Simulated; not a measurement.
# Ag8Se4, PBE: a self-consistent calculation at fixed positions

Program: an electronic-structure code (development build), plane waves with its own PAW datasets. The cell is a slab in vacuum. It was generated, and needn't be a real material.

## Input

Lengths are in Å, energies in eV and positions fractional. Keys for the starting density, mixing and convergence are left out.

```yaml
crystal:
  lattice:
    - [8.049747, 0.0, 0.0]
    - [0.007951, -7.270869, 0.0]
    - [0.0, 0.0, 19.57337569]
  atoms:
    - { symbol: Ag, position: [0.995676, 0.417053, 0.44119021] }
    - { symbol: Ag, position: [0.998159, 0.598105, 0.56391725] }
    - { symbol: Ag, position: [0.502123, 0.386633, 0.44098189] }
    - { symbol: Ag, position: [0.481073, 0.630644, 0.55672498] }
    - { symbol: Ag, position: [0.219343, 0.113924, 0.44690735] }
    - { symbol: Ag, position: [0.769923, 0.876006, 0.56573664] }
    - { symbol: Ag, position: [0.781759, 0.092598, 0.4401663] }
    - { symbol: Ag, position: [0.239931, 0.878894, 0.551073] }
    - { symbol: Se, position: [0.288555, 0.285652, 0.55932456] }
    - { symbol: Se, position: [0.739633, 0.702678, 0.44337717] }
    - { symbol: Se, position: [0.719348, 0.296056, 0.55032578] }
    - { symbol: Se, position: [0.288635, 0.68521, 0.43426337] }
kpoints:
  mp_grid: { grid: [3, 3, 1], shift: [0.0, 0.5, 0.0] }
magnetization:
  spin_polarized: false
scf:
  occupations: { method: fermi_dirac, width: 0.08 }
  lower_state_search: "off"
hamiltonian:
  pseudopotentials: { kind: paw }
  xc: pbe
efield:
  axis: 3
  dipole_correction: true
basis:
  ecutwfc: 420
```

## Result

- Free energy: -82595.0335 eV per cell, -6882.9195 eV per atom (its zero depends on the PAW datasets)
- Energy extrapolated to zero smearing: -82594.9839 eV per cell
- Valence electrons: 216
- k-points at the start of the run: 5
- Spin: not polarised

Electrons near each atom are the smooth valence density's integral over a sphere (radii in Å: Ag 1.40, Se 1.40). The spheres may overlap, only waves up to 11 Å⁻¹ are summed, and the values aren't ionic charges.

| Atom | Electrons |
|---|---|
| Ag 1 | 17.86 |
| Ag 2 | 17.87 |
| Ag 3 | 17.89 |
| Ag 4 | 17.91 |
| Ag 5 | 17.95 |
| Ag 6 | 17.90 |
| Ag 7 | 17.90 |
| Ag 8 | 17.97 |
| Se 9 | 14.77 |
| Se 10 | 14.77 |
| Se 11 | 14.76 |
| Se 12 | 14.78 |

Long-wave Fourier components of the smooth valence density, as the integral over the cell of the density times exp(-iG·r), in electrons:

| h k l | d, Å | Re | Im |
|---|---|---|---|
| 0 0 1 | 19.573 | -199 | -0.46 |
| 0 0 2 | 9.787 | 153 | 0.79 |
| 1 0 0 | 8.050 | -0.68 | -0.77 |
| 1 0 1 | 7.445 | 1.11 | 0.19 |
| 1 0 -1 | 7.445 | 0.66 | 1.70 |
| 0 1 0 | 7.271 | -19.5 | 5.19 |
| 0 1 1 | 6.816 | 6.41 | -3.01 |
| 0 1 -1 | 6.816 | 29.0 | -5.42 |
| 0 0 3 | 6.524 | -88.8 | -0.91 |
| 1 0 2 | 6.217 | -2.12 | 0.27 |
| 1 0 -2 | 6.217 | -0.71 | -3.12 |
| 0 1 2 | 5.836 | 7.64 | -0.43 |
| 0 1 -2 | 5.836 | -33.5 | 3.66 |
| 1 1 0 | 5.399 | 5.14 | 2.33 |

This state isn't known to be the ground state.
